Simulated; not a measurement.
# F4GeBa2CaMoO6, r2SCAN +U: a self-consistent calculation at fixed positions

Program: an electronic-structure code (development build), plane waves with its own PAW datasets. The cell is a stack of two films. It was generated, and needn't be a real material.

## Input

Lengths are in Å, energies in eV and positions fractional. Keys for the starting density, mixing and convergence are left out.

```yaml
crystal:
  lattice:
    - [5.492145, -0.021538, 0.007936]
    - [-2.3194, -4.853779, 0.119767]
    - [0.014466, -0.249361, 9.859303]
  atoms:
    - { symbol: F, position: [0.629883, 0.784135, 0.280438] }
    - { symbol: F, position: [0.098175, 0.590423, 0.165511] }
    - { symbol: F, position: [0.453287, 0.249149, 0.163061] }
    - { symbol: F, position: [0.635177, 0.782845, 0.048807] }
    - { symbol: Ge, position: [0.444262, 0.590458, 0.163008] }
    - { symbol: Ba, position: [0.134574, 0.788697, 0.736271] }
    - { symbol: Ba, position: [0.479456, 0.460499, 0.440747] }
    - { symbol: Ca, position: [0.820228, 0.119131, 0.58505] }
    - { symbol: Mo, position: [0.472961, 0.449986, 0.883318] }
    - { symbol: O, position: [0.164566, 0.298111, 0.747121] }
    - { symbol: O, position: [0.632956, 0.310936, 0.743946] }
    - { symbol: O, position: [0.448631, 0.948276, 0.431196] }
    - { symbol: O, position: [0.99637, 0.941111, 0.421506] }
    - { symbol: O, position: [0.987035, 0.4889, 0.422809] }
    - { symbol: O, position: [0.620109, 0.748816, 0.746898] }
kpoints:
  mp_grid: { grid: [4, 4, 2], shift: [0.5, 0.0, 0.5] }
magnetization:
  spin_polarized: false
scf:
  occupations: { method: fermi_dirac }
  lower_state_search: "off"
hamiltonian:
  pseudopotentials: { kind: paw }
  xc: r2scan
  hubbard:
    projectors: all-electron-ortho-atomic
    sites: [{ species: Mo, l: d, u: 1.78, j: 0.65 }]
basis:
  ecutwfc: 500
```

## Result

- Free energy: -29663.4509 eV per cell, -1977.5634 eV per atom (its zero depends on the PAW datasets)
- Energy extrapolated to zero smearing: -29663.2680 eV per cell
- Valence electrons: 122
- k-points at the start of the run: 16
- Spin: not polarised

Electrons near each atom are the smooth valence density's integral over a sphere (radii in Å: F 0.96, Ge 1.40, Ba 1.40, Ca 1.40, Mo 1.40, O 0.95). The spheres may overlap, only waves up to 11 Å⁻¹ are summed, and the values aren't ionic charges.

| Atom | Electrons |
|---|---|
| F 1 | 6.91 |
| F 2 | 6.65 |
| F 3 | 6.68 |
| F 4 | 6.95 |
| Ge 5 | 15.79 |
| Ba 6 | 7.37 |
| Ba 7 | 7.50 |
| Ca 8 | 8.63 |
| Mo 9 | 12.70 |
| O 10 | 5.61 |
| O 11 | 5.62 |
| O 12 | 5.41 |
| O 13 | 5.35 |
| O 14 | 5.38 |
| O 15 | 5.67 |

Eigenvalues of the Hubbard occupation matrices (for one spin):

- Mo 9 4d: 0.29 0.33 0.34 0.61 0.67

Long-wave Fourier components of the smooth valence density, as its integral over the cell times exp(-iG·r), in electrons:

| h k l | d, Å | Re | Im |
|---|---|---|---|
| 0 0 1 | 9.850 | -4.57 | -3.37 |
| 1 0 0 | 4.964 | -28.9 | 1.40 |
| 0 0 2 | 4.925 | -16.0 | -3.21 |
| 0 1 0 | 4.858 | -20.4 | 10.1 |
| 1 -1 0 | 4.590 | 19.3 | 14.8 |
| 1 0 1 | 4.477 | -22.6 | 2.06 |
| 0 1 1 | 4.447 | -2.14 | 11.1 |
| 1 0 -1 | 4.390 | -14.8 | -14.1 |
| 0 1 -1 | 4.272 | -32.4 | 1.27 |
| 1 -1 -1 | 4.202 | 6.60 | 0.06 |
| 1 -1 1 | 4.121 | 20.0 | 2.56 |
| 0 1 2 | 3.550 | 10.6 | -3.56 |
| 1 0 2 | 3.539 | 6.75 | 6.02 |
| 1 0 -2 | 3.454 | 5.68 | 5.02 |

This state isn't known to be the ground state.
